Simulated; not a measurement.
# LaO6N3, PBEsol: a self-consistent calculation at fixed positions

Program: an electronic-structure code (development build), plane waves with its own PAW datasets. The cell is strained, with displaced atoms. It was generated, and needn't be a real material.

## Input

Lengths are in Å, energies in eV and positions fractional. Keys for the starting density, mixing and convergence are left out.

```yaml
crystal:
  lattice:
    - [5.304652, 3.076122, 1.370675]
    - [-5.2923, 3.061875, 1.354621]
    - [-0.006162, -6.142037, 1.371723]
  atoms:
    - { symbol: La, position: [0.26965, 0.275402, 0.27047] }
    - { symbol: O, position: [0.581433, 0.159526, 0.163608] }
    - { symbol: O, position: [0.149056, 0.574432, 0.168686] }
    - { symbol: O, position: [0.167688, 0.170619, 0.593094] }
    - { symbol: O, position: [0.5244, 0.806966, 0.805839] }
    - { symbol: O, position: [0.896021, 0.658573, 0.904916] }
    - { symbol: O, position: [0.853548, 0.861509, 0.61474] }
    - { symbol: "N", position: [0.425601, 0.887393, 0.870162] }
    - { symbol: "N", position: [0.921087, 0.463219, 0.924274] }
    - { symbol: "N", position: [0.890617, 0.90084, 0.437842] }
kpoints:
  mp_grid: { grid: [5, 5, 5], shift: [0.5, 0.0, 0.5] }
magnetization:
  spin_polarized: false
scf:
  occupations: { method: fermi_dirac }
  lower_state_search: "off"
hamiltonian:
  pseudopotentials: { kind: paw }
  xc: pbesol
basis:
  ecutwfc: 420
```

## Result

- Free energy: -10653.5643 eV per cell, -1065.3564 eV per atom (its zero depends on the PAW datasets)
- Energy extrapolated to zero smearing: -10653.5514 eV per cell
- Valence electrons: 62
- k-points at the start of the run: 63
- Spin: not polarised

Electrons near each atom are the smooth valence density's integral over a sphere (radii in Å: La 1.40, O 0.95, N 1.02). The spheres may overlap, only waves up to 11 Å⁻¹ are summed, and the values aren't ionic charges.

| Atom | Electrons |
|---|---|
| La 1 | 8.15 |
| O 2 | 5.93 |
| O 3 | 6.28 |
| O 4 | 6.03 |
| O 5 | 6.49 |
| O 6 | 5.85 |
| O 7 | 5.86 |
| N 8 | 6.90 |
| N 9 | 6.32 |
| N 10 | 5.93 |

Long-wave Fourier components of the smooth valence density, as its integral over the cell times exp(-iG·r), in electrons:

| h k l | d, Å | Re | Im |
|---|---|---|---|
| 1 0 -1 | 5.319 | 4.18 | 0.85 |
| 0 1 -1 | 5.307 | 5.32 | -0.99 |
| 1 -1 0 | 5.298 | 4.03 | 0.43 |
| 0 0 1 | 3.746 | 4.40 | 2.42 |
| 1 0 0 | 3.745 | 5.07 | -1.00 |
| 0 1 0 | 3.736 | 4.05 | 4.52 |
| 1 1 -2 | 3.070 | -9.11 | 2.98 |
| 2 -1 -1 | 3.065 | -7.87 | -6.60 |
| 1 -1 1 | 3.061 | -20.3 | -0.84 |
| 1 -2 1 | 3.058 | -10.6 | 2.79 |
| 1 1 -1 | 3.058 | -19.8 | 0.81 |
| 1 -1 -1 | 3.056 | -17.0 | -5.21 |
| 2 0 -2 | 2.660 | 15.3 | -0.55 |
| 0 1 -2 | 2.655 | 9.07 | 4.58 |

This state isn't known to be the ground state.
